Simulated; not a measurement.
# O10W2V2, r2SCAN: a self-consistent calculation at fixed positions

Program: an electronic-structure code (development build), plane waves with its own PAW datasets. The cell is a known structure type with other elements put in, at an estimated volume. It was generated, and needn't be a real material.

## Input

Lengths are in Å, energies in eV and positions fractional. Keys for the starting density, mixing and convergence are left out.

```yaml
crystal:
  lattice:
    - [6.608956, 0.0, 0.0]
    - [0.0, 6.608956, 0.0]
    - [0.0, 0.0, 4.265346]
  atoms:
    - { symbol: O, position: [0.25, 0.25, 0.2327] }
    - { symbol: O, position: [0.75, 0.75, 0.7673] }
    - { symbol: O, position: [0.7034, 0.4623, 0.2597] }
    - { symbol: O, position: [0.0377, 0.7034, 0.2597] }
    - { symbol: O, position: [0.7966, 0.0377, 0.2597] }
    - { symbol: O, position: [0.4623, 0.7966, 0.2597] }
    - { symbol: O, position: [0.2966, 0.5377, 0.7403] }
    - { symbol: O, position: [0.9623, 0.2966, 0.7403] }
    - { symbol: O, position: [0.2034, 0.9623, 0.7403] }
    - { symbol: O, position: [0.5377, 0.2034, 0.7403] }
    - { symbol: W, position: [0.25, 0.75, 0.5] }
    - { symbol: W, position: [0.75, 0.25, 0.5] }
    - { symbol: V, position: [0.25, 0.25, 0.8395] }
    - { symbol: V, position: [0.75, 0.75, 0.1605] }
kpoints:
  mp_grid: { grid: [3, 3, 4], shift: [0.0, 0.0, 0.5] }
magnetization:
  spin_polarized: false
scf:
  occupations: { method: cold, width: 0.045 }
  lower_state_search: "off"
hamiltonian:
  pseudopotentials: { kind: paw }
  xc: r2scan
basis:
  ecutwfc: 500
```

## Result

- Free energy: -32321.1158 eV per cell, -2308.6511 eV per atom (its zero depends on the PAW datasets)
- Energy extrapolated to zero smearing: -32321.1158 eV per cell
- Valence electrons: 114
- k-points at the start of the run: 6
- Spin: not polarised

Electrons near each atom are the smooth valence density's integral over a sphere (radii in Å: O 0.95, W 1.40, V 1.40). The spheres may overlap, only waves up to 11 Å⁻¹ are summed, and the values aren't ionic charges.

| Atom | Electrons |
|---|---|
| O 1 | 5.65 |
| O 2 | 5.65 |
| O 3 | 5.84 |
| O 4 | 5.84 |
| O 5 | 5.84 |
| O 6 | 5.84 |
| O 7 | 5.84 |
| O 8 | 5.84 |
| O 9 | 5.84 |
| O 10 | 5.84 |
| W 11 | 14.17 |
| W 12 | 14.17 |
| V 13 | 13.27 |
| V 14 | 13.27 |

Long-wave Fourier components of the smooth valence density, as its integral over the cell times exp(-iG·r), in electrons:

| h k l | d, Å | Re | Im |
|---|---|---|---|
| 1 1 0 | 4.673 | -1.43 | 0.00 |
| 1 -1 0 | 4.673 | 1.43 | 0.00 |
| 0 0 1 | 4.265 | -9.81 | 0.00 |
| 0 1 1 | 3.584 | 19.8 | 0.00 |
| 0 1 -1 | 3.584 | -19.8 | 0.00 |
| 1 0 1 | 3.584 | 19.8 | 0.00 |
| 1 0 -1 | 3.584 | -19.8 | 0.00 |
| 0 2 0 | 3.304 | -41.2 | 0.00 |
| 2 0 0 | 3.304 | -41.2 | 0.00 |
| 1 1 1 | 3.150 | -25.6 | 0.00 |
| 1 1 -1 | 3.150 | -25.6 | 0.00 |
| 1 -1 1 | 3.150 | 25.6 | 0.00 |
| 1 -1 -1 | 3.150 | 25.6 | 0.00 |
| 0 2 1 | 2.612 | 3.24 | 0.00 |

This state isn't known to be the ground state.
